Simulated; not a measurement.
# Co4Tb2, PBE: a self-consistent calculation at fixed positions

Program: an electronic-structure code (development build), plane waves with its own PAW datasets. The cell is a known structure type with other elements put in, then strained and with its atoms displaced. It was generated, and needn't be a real material.

## Input

Lengths are in Å, energies in eV and positions fractional. Keys for the starting density, mixing and convergence are left out.

```yaml
crystal:
  lattice:
    - [-0.052596, 3.629801, 3.690641]
    - [3.499945, 0.047018, 3.591027]
    - [3.527079, 3.557321, 0.019884]
  atoms:
    - { symbol: Co, position: [0.615167, 0.641592, 0.613893] }
    - { symbol: Co, position: [0.168555, 0.57308, 0.653983] }
    - { symbol: Co, position: [0.581045, 0.623941, 0.118173] }
    - { symbol: Co, position: [0.612965, 0.103597, 0.609779] }
    - { symbol: Tb, position: [0.007778, 0.991456, 0.979285] }
    - { symbol: Tb, position: [0.289096, 0.236643, 0.243323] }
kpoints:
  mp_grid: { grid: [4, 5, 5], shift: [0.5, 0.0, 0.5] }
magnetization:
  spin_polarized: false
scf:
  occupations: { method: fermi_dirac }
  lower_state_search: "off"
hamiltonian:
  pseudopotentials: { kind: paw }
  xc: pbe
basis:
  ecutwfc: 420
```

## Result

- Free energy: -40382.3388 eV per cell, -6730.3898 eV per atom (its zero depends on the PAW datasets)
- Energy extrapolated to zero smearing: -40381.5235 eV per cell
- Valence electrons: 106
- k-points at the start of the run: 50
- Spin: not polarised

Electrons near each atom are the smooth valence density's integral over a sphere (radii in Å: Co 1.39, Tb 1.40). The spheres may overlap, only waves up to 11 Å⁻¹ are summed, and the values aren't ionic charges.

| Atom | Electrons |
|---|---|
| Co 1 | 16.83 |
| Co 2 | 16.78 |
| Co 3 | 16.81 |
| Co 4 | 16.86 |
| Tb 5 | 17.07 |
| Tb 6 | 17.14 |

Long-wave Fourier components of the smooth valence density, as its integral over the cell times exp(-iG·r), in electrons:

| h k l | d, Å | Re | Im |
|---|---|---|---|
| 1 0 0 | 4.219 | -16.5 | -1.26 |
| 1 1 1 | 4.137 | 1.34 | -7.90 |
| 0 0 1 | 4.108 | -4.77 | 8.31 |
| 0 1 0 | 4.067 | -5.33 | 5.50 |
| 1 1 0 | 3.629 | -0.17 | 2.45 |
| 1 0 1 | 3.568 | 6.10 | 1.97 |
| 0 1 1 | 3.539 | -2.43 | 0.53 |
| 2 1 1 | 2.587 | 17.8 | 11.6 |
| 1 0 -1 | 2.562 | 20.0 | -6.59 |
| 1 -1 0 | 2.521 | 20.8 | 7.77 |
| 1 2 1 | 2.506 | 19.9 | 3.46 |
| 1 1 2 | 2.505 | 18.8 | -2.40 |
| 0 1 -1 | 2.503 | 18.2 | 3.17 |
| 2 1 0 | 2.215 | 25.5 | 21.6 |

This state isn't known to be the ground state.
